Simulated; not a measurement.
# S4Sb4I4, PBE: a self-consistent calculation at fixed positions

Program: an electronic-structure code (development build), plane waves with its own PAW datasets. The cell matches entry 1537520 of the Crystallography Open Database, at 0.970 times its volume per atom.

## Input

Lengths are in Å, energies in eV and positions fractional. Keys for the starting density, mixing and convergence are left out.

```yaml
crystal:
  lattice:
    - [8.433972, 0.0, 0.0]
    - [0.0, 10.027715, 0.0]
    - [0.0, 0.0, 4.058601]
  atoms:
    - { symbol: S, position: [0.8404, 0.0498, 0.25] }
    - { symbol: S, position: [0.1596, 0.9502, 0.75] }
    - { symbol: S, position: [0.3404, 0.4502, 0.25] }
    - { symbol: S, position: [0.6596, 0.5498, 0.75] }
    - { symbol: Sb, position: [0.1189, 0.1243, 0.25] }
    - { symbol: Sb, position: [0.8811, 0.8757, 0.75] }
    - { symbol: Sb, position: [0.6189, 0.3757, 0.25] }
    - { symbol: Sb, position: [0.3811, 0.6243, 0.75] }
    - { symbol: I, position: [0.508, 0.8276, 0.25] }
    - { symbol: I, position: [0.492, 0.1724, 0.75] }
    - { symbol: I, position: [0.008, 0.6724, 0.25] }
    - { symbol: I, position: [0.992, 0.3276, 0.75] }
kpoints:
  mp_grid: { grid: [2, 2, 5], shift: [0.5, 0.0, 0.5] }
magnetization:
  spin_polarized: false
scf:
  occupations: { method: fermi_dirac }
  lower_state_search: "off"
hamiltonian:
  pseudopotentials: { kind: paw }
  xc: pbe
basis:
  ecutwfc: 420
```

## Result

- Free energy: -59601.3076 eV per cell, -4966.7756 eV per atom (its zero depends on the PAW datasets)
- Energy extrapolated to zero smearing: -59601.3075 eV per cell
- Valence electrons: 152
- k-points at the start of the run: 6
- Spin: not polarised

Electrons near each atom are the smooth valence density's integral over a sphere (radii in Å: S 1.32, Sb 1.40, I 1.40). The spheres may overlap, only waves up to 11 Å⁻¹ are summed, and the values aren't ionic charges.

| Atom | Electrons |
|---|---|
| S 1 | 5.30 |
| S 2 | 5.30 |
| S 3 | 5.30 |
| S 4 | 5.30 |
| Sb 5 | 12.93 |
| Sb 6 | 12.93 |
| Sb 7 | 12.93 |
| Sb 8 | 12.93 |
| I 9 | 15.09 |
| I 10 | 15.09 |
| I 11 | 15.09 |
| I 12 | 15.09 |

Long-wave Fourier components of the smooth valence density, as its integral over the cell times exp(-iG·r), in electrons:

| h k l | d, Å | Re | Im |
|---|---|---|---|
| 1 1 0 | 6.455 | 9.26 | 0.00 |
| 1 -1 0 | 6.455 | 9.26 | 0.00 |
| 0 2 0 | 5.014 | -16.2 | 0.00 |
| 1 2 0 | 4.310 | -24.3 | 0.00 |
| 1 -2 0 | 4.310 | 24.3 | 0.00 |
| 2 0 0 | 4.217 | 47.4 | 0.00 |
| 2 1 0 | 3.887 | -21.0 | 0.00 |
| 2 -1 0 | 3.887 | 21.0 | 0.00 |
| 0 1 1 | 3.762 | 8.93 | 0.00 |
| 0 1 -1 | 3.762 | -8.93 | 0.00 |
| 1 1 1 | 3.436 | -7.47 | 0.00 |
| 1 1 -1 | 3.436 | 7.47 | 0.00 |
| 1 -1 1 | 3.436 | -7.47 | 0.00 |
| 1 -1 -1 | 3.436 | 7.47 | 0.00 |

This state isn't known to be the ground state.
